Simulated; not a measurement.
# Cl16Li12Co2Br, PBE: a self-consistent calculation at fixed positions

Program: an electronic-structure code (development build), plane waves with its own PAW datasets. The cell is a crystal's, with a point defect. It was generated, and needn't be a real material.

## Input

Lengths are in Å, energies in eV and positions fractional. Keys for the starting density, mixing and convergence are left out.

```yaml
crystal:
  lattice:
    - [-5.26831, 10.443757, 5.299859]
    - [5.134307, 0.046742, 5.072373]
    - [5.172553, 5.169752, 0.008496]
  atoms:
    - { symbol: Cl, position: [0.378727, 0.630546, 0.234379] }
    - { symbol: Cl, position: [0.87965, 0.123375, 0.240763] }
    - { symbol: Cl, position: [0.123082, 0.865586, 0.255162] }
    - { symbol: Cl, position: [0.623569, 0.37649, 0.243291] }
    - { symbol: Cl, position: [0.116792, 0.874996, 0.762571] }
    - { symbol: Cl, position: [0.627995, 0.381861, 0.753572] }
    - { symbol: Cl, position: [0.375867, 0.618028, 0.764451] }
    - { symbol: Cl, position: [0.882594, 0.127632, 0.75516] }
    - { symbol: Cl, position: [0.119121, 0.378209, 0.752456] }
    - { symbol: Cl, position: [0.621596, 0.861552, 0.760723] }
    - { symbol: Cl, position: [0.371652, 0.134445, 0.243071] }
    - { symbol: Cl, position: [0.882628, 0.632346, 0.241093] }
    - { symbol: Cl, position: [0.122428, 0.372484, 0.260492] }
    - { symbol: Cl, position: [0.628552, 0.874065, 0.246784] }
    - { symbol: Cl, position: [0.373251, 0.122158, 0.74768] }
    - { symbol: Cl, position: [0.872521, 0.627828, 0.753466] }
    - { symbol: Li, position: [0.256256, 0.25258, 0.997179] }
    - { symbol: Li, position: [0.749939, 0.752382, 0.998854] }
    - { symbol: Li, position: [0.244825, 0.248762, 0.488722] }
    - { symbol: Li, position: [0.749289, 0.745604, 0.502097] }
    - { symbol: Li, position: [0.004013, 0.498828, 0.494266] }
    - { symbol: Li, position: [0.499538, 0.013865, 0.492996] }
    - { symbol: Li, position: [0.000418, 0.505751, 0.989639] }
    - { symbol: Li, position: [0.501884, 0.999879, 0.996424] }
    - { symbol: Li, position: [0.254504, 0.76, 0.996697] }
    - { symbol: Li, position: [0.748769, 0.247634, 0.003774] }
    - { symbol: Li, position: [0.999533, 0.995215, 0.501203] }
    - { symbol: Li, position: [0.499991, 0.490855, 0.502204] }
    - { symbol: Co, position: [0.000928, 0.986713, 0.016585] }
    - { symbol: Co, position: [0.499206, 0.504881, 0.997885] }
    - { symbol: Br, position: [0.735119, 0.209796, 0.559947] }
kpoints:
  mp_grid: { grid: [2, 3, 3], shift: [0.0, 0.5, 0.5] }
magnetization:
  spin_polarized: false
scf:
  occupations: { method: fermi_dirac }
  lower_state_search: "off"
hamiltonian:
  pseudopotentials: { kind: paw }
  xc: pbe
basis:
  ecutwfc: 420
```

## Result

- Free energy: -32805.3075 eV per cell, -1058.2357 eV per atom (its zero depends on the PAW datasets)
- Energy extrapolated to zero smearing: -32805.1899 eV per cell
- Valence electrons: 189
- k-points at the start of the run: 10
- Spin: not polarised

Electrons near each atom are the smooth valence density's integral over a sphere (radii in Å: Cl 1.28, Li 1.40, Co 1.39, Br 1.40). The spheres may overlap, only waves up to 11 Å⁻¹ are summed, and the values aren't ionic charges.

| Atom | Electrons |
|---|---|
| Cl 1 | 6.24 |
| Cl 2 | 6.24 |
| Cl 3 | 6.23 |
| Cl 4 | 6.24 |
| Cl 5 | 6.24 |
| Cl 6 | 6.27 |
| Cl 7 | 6.23 |
| Cl 8 | 6.25 |
| Cl 9 | 6.22 |
| Cl 10 | 6.30 |
| Cl 11 | 6.24 |
| Cl 12 | 6.24 |
| Cl 13 | 6.27 |
| Cl 14 | 6.26 |
| Cl 15 | 6.26 |
| Cl 16 | 6.26 |
| Li 17 | 2.60 |
| Li 18 | 2.61 |
| Li 19 | 2.61 |
| Li 20 | 2.61 |
| Li 21 | 2.69 |
| Li 22 | 2.58 |
| Li 23 | 2.66 |
| Li 24 | 2.59 |
| Li 25 | 2.64 |
| Li 26 | 2.63 |
| Li 27 | 2.62 |
| Li 28 | 2.56 |
| Co 29 | 16.18 |
| Co 30 | 16.20 |
| Br 31 | 6.21 |

Long-wave Fourier components of the smooth valence density, as its integral over the cell times exp(-iG·r), in electrons:

| h k l | d, Å | Re | Im |
|---|---|---|---|
| 1 0 0 | 12.126 | 0.43 | 6.33 |
| 0 1 1 | 6.217 | 0.36 | 6.26 |
| 1 0 1 | 6.207 | -3.22 | -6.67 |
| 0 1 0 | 6.122 | 0.55 | -2.97 |
| 2 0 0 | 6.063 | 28.1 | -1.08 |
| 1 1 1 | 5.959 | 28.7 | -0.53 |
| 0 0 1 | 5.946 | 28.9 | 0.54 |
| 1 -1 0 | 5.887 | 27.1 | -0.42 |
| 1 -1 -1 | 5.186 | 25.9 | 1.98 |
| 2 0 1 | 5.183 | 25.8 | -0.11 |
| 1 1 0 | 5.123 | 25.6 | 2.48 |
| 2 1 1 | 4.764 | 0.47 | -4.14 |
| 1 0 -1 | 4.755 | 1.42 | -2.44 |
| 2 -1 0 | 4.733 | -1.09 | -5.97 |

This state isn't known to be the ground state.
